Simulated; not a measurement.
# Zr2Zn4, a composed functional: a self-consistent calculation at fixed positions

Program: an electronic-structure code (development build), plane waves with its own PAW datasets. The cell is strained, with displaced atoms. It was generated, and needn't be a real material.

## Input

Lengths are in Å, energies in eV and positions fractional. Keys for the starting density, mixing and convergence are left out.

```yaml
crystal:
  lattice:
    - [0.007793, 3.669232, 3.736317]
    - [3.702958, 0.030608, 3.713503]
    - [3.743484, 3.686942, -0.009917]
  atoms:
    - { symbol: Zr, position: [0.022439, 0.045253, 0.970264] }
    - { symbol: Zr, position: [0.324089, 0.19474, 0.17992] }
    - { symbol: Zn, position: [0.582038, 0.574912, 0.568369] }
    - { symbol: Zn, position: [0.118506, 0.66954, 0.577906] }
    - { symbol: Zn, position: [0.594872, 0.611336, 0.172387] }
    - { symbol: Zn, position: [0.588646, 0.142405, 0.575446] }
kpoints:
  mp_grid: { grid: [4, 4, 4], shift: [0.0, 0.0, 0.5] }
magnetization:
  spin_polarized: false
scf:
  occupations: { method: fermi_dirac }
  lower_state_search: "off"
hamiltonian:
  pseudopotentials: { kind: paw }
  xc: { exchange: b88, correlation: vwn5 }
basis:
  ecutwfc: 420
```

## Result

- Free energy: -21930.8072 eV per cell, -3655.1345 eV per atom (its zero depends on the PAW datasets)
- Energy extrapolated to zero smearing: -21930.7259 eV per cell
- Valence electrons: 72
- k-points at the start of the run: 32
- Spin: not polarised

Electrons near each atom are the smooth valence density's integral over a sphere (radii in Å: Zr 1.40, Zn 1.40). The spheres may overlap, only waves up to 11 Å⁻¹ are summed, and the values aren't ionic charges.

| Atom | Electrons |
|---|---|
| Zr 1 | 10.07 |
| Zr 2 | 10.16 |
| Zn 3 | 12.08 |
| Zn 4 | 11.67 |
| Zn 5 | 12.03 |
| Zn 6 | 11.74 |

Long-wave Fourier components of the smooth valence density, as the integral over the cell of the density times exp(-iG·r), in electrons:

| h k l | d, Å | Re | Im |
|---|---|---|---|
| 0 0 1 | 4.303 | -10.3 | -1.40 |
| 1 1 1 | 4.288 | -13.4 | -7.94 |
| 1 0 0 | 4.275 | -13.6 | 0.45 |
| 0 1 0 | 4.240 | -4.28 | 1.76 |
| 1 1 0 | 3.730 | 8.24 | -0.64 |
| 0 1 1 | 3.719 | 8.24 | -4.43 |
| 1 0 1 | 3.663 | 8.19 | 3.06 |
| 1 0 -1 | 2.645 | 8.96 | -8.65 |
| 1 1 2 | 2.627 | 12.1 | 6.11 |
| 1 2 1 | 2.622 | 13.8 | -10.6 |
| 2 1 1 | 2.618 | 12.8 | -4.56 |
| 0 1 -1 | 2.609 | 9.26 | -7.00 |
| 1 -1 0 | 2.593 | 8.95 | -7.53 |
| 0 1 2 | 2.253 | 6.54 | 9.85 |

This state isn't known to be the ground state.
